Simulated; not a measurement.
# Ca4Ir4O12, PBE: a self-consistent calculation at fixed positions

Program: an electronic-structure code (development build), plane waves with its own PAW datasets. The cell is a slab in vacuum. It was generated, and needn't be a real material.

## Input

Lengths are in Å, energies in eV and positions fractional. Keys for the starting density, mixing and convergence are left out.

```yaml
crystal:
  lattice:
    - [8.87468, 0.0, 0.0]
    - [0.518311, -2.986909, 0.0]
    - [0.0, 0.0, 17.053804]
  atoms:
    - { symbol: Ca, position: [0.192908, 0.537247, 0.161293] }
    - { symbol: Ca, position: [0.514437, 0.851629, 0.392055] }
    - { symbol: Ca, position: [0.529343, 0.840108, 0.034415] }
    - { symbol: Ca, position: [0.859992, 0.102715, 0.258925] }
    - { symbol: Ir, position: [0.541246, 0.288096, 0.209284] }
    - { symbol: Ir, position: [0.874886, 0.633361, 0.435243] }
    - { symbol: Ir, position: [0.879853, 0.174028, 0.088995] }
    - { symbol: Ir, position: [0.191861, 0.494136, 0.329504] }
    - { symbol: O, position: [0.108523, 0.053894, 0.061669] }
    - { symbol: O, position: [0.421932, 0.366754, 0.306401] }
    - { symbol: O, position: [0.653193, 0.20761, 0.118792] }
    - { symbol: O, position: [0.997183, 0.676349, 0.359189] }
    - { symbol: O, position: [0.40166, 0.995484, 0.164156] }
    - { symbol: O, position: [0.760828, 0.157964, 0.404549] }
    - { symbol: O, position: [0.925787, 0.626813, 0.169763] }
    - { symbol: O, position: [0.249618, 0.041707, 0.411499] }
    - { symbol: O, position: [0.843072, 0.647474, 0.01285] }
    - { symbol: O, position: [0.154613, 0.925485, 0.24619] }
    - { symbol: O, position: [0.319285, 0.440344, 0.024374] }
    - { symbol: O, position: [0.66057, 0.778015, 0.274625] }
kpoints:
  mp_grid: { grid: [2, 6, 1], shift: [0.0, 0.0, 0.0] }
magnetization:
  spin_polarized: false
scf:
  occupations: { method: fermi_dirac }
  lower_state_search: "off"
hamiltonian:
  pseudopotentials: { kind: paw }
  xc: pbe
basis:
  ecutwfc: 420
```

## Result

- Free energy: -61806.5934 eV per cell, -3090.3297 eV per atom (its zero depends on the PAW datasets)
- Energy extrapolated to zero smearing: -61806.4025 eV per cell
- Valence electrons: 180
- k-points at the start of the run: 8
- Spin: not polarised

Electrons near each atom are the smooth valence density's integral over a sphere (radii in Å: Ca 1.40, Ir 1.40, O 0.95). The spheres may overlap, only waves up to 11 Å⁻¹ are summed, and the values aren't ionic charges.

| Atom | Electrons |
|---|---|
| Ca 1 | 9.21 |
| Ca 2 | 8.68 |
| Ca 3 | 8.60 |
| Ca 4 | 8.89 |
| Ir 5 | 16.81 |
| Ir 6 | 16.91 |
| Ir 7 | 16.27 |
| Ir 8 | 16.70 |
| O 9 | 5.44 |
| O 10 | 5.78 |
| O 11 | 5.83 |
| O 12 | 6.05 |
| O 13 | 5.75 |
| O 14 | 5.81 |
| O 15 | 5.76 |
| O 16 | 5.59 |
| O 17 | 5.59 |
| O 18 | 5.82 |
| O 19 | 5.38 |
| O 20 | 5.69 |

Long-wave Fourier components of the smooth valence density, as its integral over the cell times exp(-iG·r), in electrons:

| h k l | d, Å | Re | Im |
|---|---|---|---|
| 0 0 1 | 17.054 | 12.8 | -119 |
| 1 0 0 | 8.744 | 8.07 | 9.26 |
| 0 0 2 | 8.527 | -9.58 | -0.30 |
| 1 0 1 | 7.781 | -5.99 | 0.92 |
| 1 0 -1 | 7.781 | -6.66 | 3.70 |
| 1 0 2 | 6.105 | 18.8 | 17.6 |
| 1 0 -2 | 6.105 | 4.07 | 9.00 |
| 0 0 3 | 5.685 | 13.1 | -34.7 |
| 1 0 3 | 4.766 | 12.9 | -28.9 |
| 1 0 -3 | 4.766 | -10.7 | 4.75 |
| 2 0 0 | 4.372 | 1.10 | 12.9 |
| 0 0 4 | 4.263 | -8.89 | -0.08 |
| 2 0 1 | 4.235 | 6.13 | -1.61 |
| 2 0 -1 | 4.235 | 9.02 | 2.77 |

This state isn't known to be the ground state.
